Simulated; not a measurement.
# Cl8, r2SCAN: a self-consistent calculation at fixed positions

Program: an electronic-structure code (development build), plane waves with its own PAW datasets. The cell is a known structure type with other elements put in, at an estimated volume, with no exact symmetry. It was generated, and needn't be a real material.

## Input

Lengths are in Å, energies in eV and positions fractional. Keys for the starting density, mixing and convergence are left out.

```yaml
crystal:
  lattice:
    - [-6.56255862, -0.16022794, 0.0377011]
    - [-0.21209642, -8.35700621, 0.1062172]
    - [-0.02706705, -0.05760924, 4.47329904]
  atoms:
    - { symbol: Cl, position: [0.995351, 0.894906, 0.126996] }
    - { symbol: Cl, position: [0.481533, 0.89413, 0.62643] }
    - { symbol: Cl, position: [0.986265, 0.60304, 0.625949] }
    - { symbol: Cl, position: [0.535049, 0.591609, 0.185532] }
    - { symbol: Cl, position: [0.998687, 0.087134, 0.872638] }
    - { symbol: Cl, position: [0.499548, 0.125991, 0.369482] }
    - { symbol: Cl, position: [0.003186, 0.402543, 0.377357] }
    - { symbol: Cl, position: [0.510556, 0.41765, 0.871704] }
kpoints:
  mp_grid: { grid: [3, 2, 4], shift: [0.0, 0.0, 0.0] }
magnetization:
  spin_polarized: false
scf:
  occupations: { method: fermi_dirac }
  lower_state_search: "off"
hamiltonian:
  pseudopotentials: { kind: paw }
  xc: r2scan
basis:
  ecutwfc: 500
```

## Result

- Free energy: -8668.4314 eV per cell, -1083.5539 eV per atom (its zero depends on the PAW datasets)
- Energy extrapolated to zero smearing: -8668.4305 eV per cell
- Valence electrons: 56
- k-points at the start of the run: 14
- Spin: not polarised

Electrons near each atom are the smooth valence density's integral over a sphere (radii in Å: Cl 1.28). The spheres may overlap, only waves up to 11 Å⁻¹ are summed, and the values aren't ionic charges.

| Atom | Electrons |
|---|---|
| Cl 1 | 6.28 |
| Cl 2 | 5.99 |
| Cl 3 | 6.17 |
| Cl 4 | 6.14 |
| Cl 5 | 6.28 |
| Cl 6 | 5.99 |
| Cl 7 | 6.17 |
| Cl 8 | 6.13 |

Long-wave Fourier components of the smooth valence density, as its integral over the cell times exp(-iG·r), in electrons:

| h k l | d, Å | Re | Im |
|---|---|---|---|
| 0 1 0 | 8.347 | -1.17 | 0.49 |
| 1 0 0 | 6.556 | 0.19 | 1.61 |
| 1 1 0 | 5.285 | 0.74 | -0.97 |
| 1 -1 0 | 5.036 | 1.70 | -2.87 |
| 0 0 1 | 4.472 | -1.56 | -1.01 |
| 0 2 0 | 4.174 | 12.0 | -0.12 |
| 0 1 1 | 3.984 | 1.05 | 1.02 |
| 0 1 -1 | 3.901 | 1.98 | -1.18 |
| 1 0 1 | 3.713 | 1.89 | 1.80 |
| 1 0 -1 | 3.676 | 0.43 | -0.09 |
| 1 2 0 | 3.603 | 2.20 | 1.08 |
| 1 1 1 | 3.456 | 17.2 | 0.78 |
| 1 -2 0 | 3.444 | -0.56 | -0.03 |
| 1 1 -1 | 3.373 | 15.9 | 0.35 |

This state isn't known to be the ground state.
